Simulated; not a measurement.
# BaMn2O3, r2SCAN +U: a self-consistent calculation at fixed positions

Program: an electronic-structure code (development build), plane waves with its own PAW datasets. The cell matches entry 2002227 of the Crystallography Open Database, at 0.983 times its volume per atom.

## Input

Lengths are in Å, energies in eV and positions fractional. Keys for the starting density, mixing and convergence are left out.

```yaml
crystal:
  lattice:
    - [-5.45205564, 2.17992742, 1.76581578]
    - [5.45205564, -2.17992742, 1.76581578]
    - [5.45205564, 2.17992742, -1.76581578]
  atoms:
    - { symbol: Ba, position: [0.5, 0.5, 0.0] }
    - { symbol: Mn, position: [0.5, 0.1883, 0.6883] }
    - { symbol: Mn, position: [0.5, 0.8117, 0.3117] }
    - { symbol: O, position: [0.0, 0.203, 0.203] }
    - { symbol: O, position: [0.0, 0.797, 0.797] }
    - { symbol: O, position: [0.5, 0.0, 0.5] }
kpoints:
  mp_grid: { grid: [7, 5, 5], shift: [0.0, 0.0, 0.5] }
magnetization:
  spin_polarized: true
scf:
  occupations: { method: fermi_dirac }
hamiltonian:
  pseudopotentials: { kind: paw }
  xc: r2scan
  hubbard:
    projectors: all-electron-ortho-atomic
    sites: [{ species: Mn, l: d, u_eff: 3.5 }]
basis:
  ecutwfc: 500
```

## Result

- Free energy: -15482.4602 eV per cell, -2580.4100 eV per atom (its zero depends on the PAW datasets)
- Energy extrapolated to zero smearing: -15482.4602 eV per cell
- Valence electrons: 58
- k-points at the start of the run: 88 (the crystal's symmetry wasn't imposed)
- Spin: collinear
- Total spin moment of the cell: about 0.0 μB

Electrons near each atom are the smooth valence density's integral over a sphere (radii in Å: Ba 1.40, Mn 1.40, O 0.95). The spheres may overlap, only waves up to 11 Å⁻¹ are summed, and the values aren't ionic charges. The spin moments are the program's own, from other spheres that don't overlap.

| Atom | Electrons | Spin moment, μB |
|---|---|---|
| Ba 1 | 7.42 | 0.00 |
| Mn 2 | 14.29 | -4.09 |
| Mn 3 | 14.29 | 4.09 |
| O 4 | 5.73 | 0.01 |
| O 5 | 5.73 | -0.01 |
| O 6 | 5.71 | 0.00 |

Long-wave Fourier components of the smooth valence density, as its integral over the cell times exp(-iG·r), in electrons:

| h k l | d, Å | Re | Im |
|---|---|---|---|
| 1 -1 -1 | 5.452 | -15.4 | 0.00 |
| 0 0 1 | 4.048 | -5.91 | 0.00 |
| 1 -1 0 | 4.048 | -5.91 | 0.00 |
| 1 0 -1 | 3.360 | 12.0 | 0.00 |
| 0 1 0 | 3.360 | 12.0 | 0.00 |
| 1 -1 -2 | 2.792 | 9.99 | 0.00 |
| 2 -2 -1 | 2.792 | 9.99 | 0.00 |
| 1 0 0 | 2.744 | -18.2 | 0.00 |
| 0 1 -1 | 2.744 | -18.2 | 0.00 |
| 2 -2 -2 | 2.726 | 10.8 | 0.00 |
| 2 -1 -2 | 2.533 | -21.7 | 0.00 |
| 1 -2 -1 | 2.533 | -21.7 | 0.00 |
| 1 0 -2 | 2.451 | 0.45 | 0.00 |
| 2 -1 -1 | 2.451 | 0.45 | 0.00 |

This state isn't known to be the ground state.
